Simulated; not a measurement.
# Ge4Pd3Ni, PBE: a self-consistent calculation at fixed positions

Program: an electronic-structure code (development build), plane waves with its own PAW datasets. The cell is a crystal's, with a point defect. It was generated, and needn't be a real material.

## Input

Lengths are in Å, energies in eV and positions fractional. Keys for the starting density, mixing and convergence are left out.

```yaml
crystal:
  lattice:
    - [4.801325, -0.004201, 0.011071]
    - [-0.004201, 4.800226, 0.006981]
    - [0.011071, 0.006981, 4.800251]
  atoms:
    - { symbol: Ge, position: [0.844601, 0.895621, 0.812738] }
    - { symbol: Ge, position: [0.644762, 0.145006, 0.353271] }
    - { symbol: Ge, position: [0.328542, 0.652603, 0.128041] }
    - { symbol: Ge, position: [0.132792, 0.356122, 0.667498] }
    - { symbol: Pd, position: [0.164138, 0.154263, 0.155205] }
    - { symbol: Ni, position: [0.373188, 0.918162, 0.665467] }
    - { symbol: Pd, position: [0.673359, 0.392317, 0.84315] }
    - { symbol: Pd, position: [0.92313, 0.647817, 0.358148] }
kpoints:
  mp_grid: { grid: [4, 4, 4], shift: [0.5, 0.5, 0.0] }
magnetization:
  spin_polarized: false
scf:
  occupations: { method: fermi_dirac, width: 0.0141 }
  lower_state_search: "off"
hamiltonian:
  pseudopotentials: { kind: paw }
  xc: pbe
basis:
  ecutwfc: 420
```

## Result

- Free energy: -43938.4074 eV per cell, -5492.3009 eV per atom (its zero depends on the PAW datasets)
- Energy extrapolated to zero smearing: -43938.4074 eV per cell
- Valence electrons: 128
- k-points at the start of the run: 32
- Spin: not polarised

Electrons near each atom are the smooth valence density's integral over a sphere (radii in Å: Ge 1.40, Pd 1.40, Ni 1.38). The spheres may overlap, only waves up to 11 Å⁻¹ are summed, and the values aren't ionic charges.

| Atom | Electrons |
|---|---|
| Ge 1 | 13.34 |
| Ge 2 | 13.26 |
| Ge 3 | 13.41 |
| Ge 4 | 13.52 |
| Pd 5 | 17.71 |
| Ni 6 | 17.95 |
| Pd 7 | 17.68 |
| Pd 8 | 17.75 |

Long-wave Fourier components of the smooth valence density, as its integral over the cell times exp(-iG·r), in electrons:

| h k l | d, Å | Re | Im |
|---|---|---|---|
| 1 0 0 | 4.801 | 4.56 | -4.10 |
| 0 1 0 | 4.800 | 4.24 | -3.63 |
| 0 0 1 | 4.800 | -1.09 | 5.45 |
| 1 0 1 | 3.402 | -8.66 | -10.4 |
| 0 1 1 | 3.399 | -4.02 | 0.67 |
| 1 -1 0 | 3.398 | -9.09 | -7.27 |
| 1 1 0 | 3.392 | -7.00 | -4.33 |
| 0 1 -1 | 3.389 | -5.22 | -6.84 |
| 1 0 -1 | 3.387 | 3.93 | 5.36 |
| 1 1 1 | 2.777 | 30.2 | -5.42 |
| 1 -1 1 | 2.775 | 16.2 | 4.11 |
| 1 -1 -1 | 2.772 | 19.2 | 5.22 |
| 1 1 -1 | 2.763 | 10.1 | -5.21 |
| 2 0 0 | 2.401 | -15.3 | 2.00 |

This state isn't known to be the ground state.
